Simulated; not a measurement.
# Si4As2O6Cl4, r2SCAN: a self-consistent calculation at fixed positions

Program: an electronic-structure code (development build), plane waves with its own PAW datasets. The cell is a known structure type with other elements put in, at an estimated volume. It was generated, and needn't be a real material.

## Input

Lengths are in Å, energies in eV and positions fractional. Keys for the starting density, mixing and convergence are left out.

```yaml
crystal:
  lattice:
    - [5.909091, 0.0, 0.0]
    - [0.0, 5.09325, 0.0]
    - [-0.103165, 0.0, 8.566182]
  atoms:
    - { symbol: Si, position: [0.28878, 0.25, 0.44178] }
    - { symbol: Si, position: [0.71122, 0.75, 0.55822] }
    - { symbol: Si, position: [0.52952, 0.25, 0.8391] }
    - { symbol: Si, position: [0.47048, 0.75, 0.1609] }
    - { symbol: As, position: [0.7734, 0.25, 0.3127] }
    - { symbol: As, position: [0.2266, 0.75, 0.6873] }
    - { symbol: O, position: [0.7415, 0.25, 0.121] }
    - { symbol: O, position: [0.2585, 0.75, 0.879] }
    - { symbol: O, position: [0.5955, 0.0144, 0.3519] }
    - { symbol: O, position: [0.4045, 0.5144, 0.6481] }
    - { symbol: O, position: [0.4045, 0.9856, 0.6481] }
    - { symbol: O, position: [0.5955, 0.4856, 0.3519] }
    - { symbol: Cl, position: [0.2403, 0.25, 0.0987] }
    - { symbol: Cl, position: [0.7597, 0.75, 0.9013] }
    - { symbol: Cl, position: [0.8862, 0.25, 0.6587] }
    - { symbol: Cl, position: [0.1138, 0.75, 0.3413] }
kpoints:
  mp_grid: { grid: [3, 4, 2], shift: [0.5, 0.0, 0.0] }
magnetization:
  spin_polarized: false
scf:
  occupations: { method: fermi_dirac }
  lower_state_search: "off"
hamiltonian:
  pseudopotentials: { kind: paw }
  xc: r2scan
basis:
  ecutwfc: 500
```

## Result

- Free energy: -20022.1390 eV per cell, -1251.3837 eV per atom (its zero depends on the PAW datasets)
- Energy extrapolated to zero smearing: -20022.0227 eV per cell
- Valence electrons: 110
- k-points at the start of the run: 12
- Spin: not polarised

Electrons near each atom are the smooth valence density's integral over a sphere (radii in Å: Si 1.40, As 1.40, O 0.95, Cl 1.28). The spheres may overlap, only waves up to 11 Å⁻¹ are summed, and the values aren't ionic charges.

| Atom | Electrons |
|---|---|
| Si 1 | 2.66 |
| Si 2 | 2.66 |
| Si 3 | 2.55 |
| Si 4 | 2.55 |
| As 5 | 16.71 |
| As 6 | 16.71 |
| O 7 | 5.73 |
| O 8 | 5.73 |
| O 9 | 5.87 |
| O 10 | 5.87 |
| O 11 | 5.87 |
| O 12 | 5.87 |
| Cl 13 | 6.12 |
| Cl 14 | 6.12 |
| Cl 15 | 6.20 |
| Cl 16 | 6.20 |

Long-wave Fourier components of the smooth valence density, as its integral over the cell times exp(-iG·r), in electrons:

| h k l | d, Å | Re | Im |
|---|---|---|---|
| 0 0 1 | 8.566 | -15.1 | 0.00 |
| 1 0 0 | 5.909 | -11.8 | 0.00 |
| 1 0 -1 | 4.891 | -21.8 | 0.00 |
| 1 0 1 | 4.837 | 28.9 | 0.00 |
| 0 1 1 | 4.378 | -26.5 | 0.00 |
| 0 1 -1 | 4.378 | 26.5 | 0.00 |
| 0 0 2 | 4.283 | -21.5 | 0.00 |
| 1 1 0 | 3.858 | 27.9 | 0.00 |
| 1 -1 0 | 3.858 | -27.9 | 0.00 |
| 1 1 -1 | 3.528 | -10.5 | 0.00 |
| 1 -1 -1 | 3.528 | 10.5 | 0.00 |
| 1 1 1 | 3.507 | -7.28 | 0.00 |
| 1 -1 1 | 3.507 | 7.28 | 0.00 |
| 1 0 -2 | 3.488 | 18.0 | 0.00 |

This state isn't known to be the ground state.
